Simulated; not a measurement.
# CBF5, PBE: a self-consistent calculation at fixed positions

Program: an electronic-structure code (development build), plane waves with its own PAW datasets. The system is an isolated atom, molecule or cluster in a periodic box.

## Input

Lengths are in Å, energies in eV and positions fractional. Keys for the starting density, mixing and convergence are left out.

```yaml
crystal:
  lattice:
    - [12.234179, 0.0, 0.0]
    - [0.0, 12.889538, 0.0]
    - [0.0, 0.0, 12.018061]
  atoms:
    - { symbol: C, position: [0.460870182, 0.559838378, 0.536218933] }
    - { symbol: B, position: [0.542384857, 0.476016285, 0.488154058] }
    - { symbol: F, position: [0.389684731, 0.511948255, 0.603307663] }
    - { symbol: F, position: [0.512407409, 0.630128506, 0.589221031] }
    - { symbol: F, position: [0.402255057, 0.601016353, 0.449397017] }
    - { symbol: F, position: [0.610315269, 0.499949941, 0.396692337] }
    - { symbol: F, position: [0.545938311, 0.369871494, 0.532433898] }
kpoints:
  mp_grid: { grid: [1, 1, 1], shift: [0.0, 0.0, 0.0] }
magnetization:
  spin_polarized: false
scf:
  occupations: { method: fixed }
  lower_state_search: "off"
hamiltonian:
  pseudopotentials: { kind: paw }
  xc: pbe
basis:
  ecutwfc: 420
```

## Result

- Free energy: -4447.9971 eV per cell, -635.4282 eV per atom (its zero depends on the PAW datasets)
- Valence electrons: 42
- k-points at the start of the run: 1
- Spin: not polarised

Electrons near each atom are the smooth valence density's integral over a sphere (radii in Å: C 1.06, B 1.15, F 0.96). The spheres may overlap, only waves up to 11 Å⁻¹ are summed, and the values aren't ionic charges.

| Atom | Electrons |
|---|---|
| C 1 | 5.93 |
| B 2 | 4.16 |
| F 3 | 6.86 |
| F 4 | 6.93 |
| F 5 | 6.82 |
| F 6 | 6.74 |
| F 7 | 6.71 |

Long-wave Fourier components of the smooth valence density, as its integral over the cell times exp(-iG·r), in electrons:

| h k l | d, Å | Re | Im |
|---|---|---|---|
| 0 1 0 | 12.889 | -35.1 | 5.55 |
| 1 0 0 | 12.234 | -36.1 | -1.68 |
| 0 0 1 | 12.018 | -36.5 | 3.52 |
| 1 1 0 | 8.873 | 33.9 | -3.12 |
| 1 -1 0 | 8.873 | 25.6 | 6.37 |
| 0 1 1 | 8.790 | 29.3 | -6.65 |
| 0 1 -1 | 8.790 | 31.2 | -2.21 |
| 1 0 1 | 8.573 | 35.2 | -2.21 |
| 1 0 -1 | 8.573 | 27.9 | 5.34 |
| 1 1 1 | 7.138 | -32.6 | 4.26 |
| 1 1 -1 | 7.138 | -26.8 | 0.16 |
| 1 -1 1 | 7.138 | -27.1 | -2.40 |
| 1 -1 -1 | 7.138 | -16.8 | -8.06 |
| 0 2 0 | 6.445 | 18.8 | -8.87 |

This state isn't known to be the ground state.
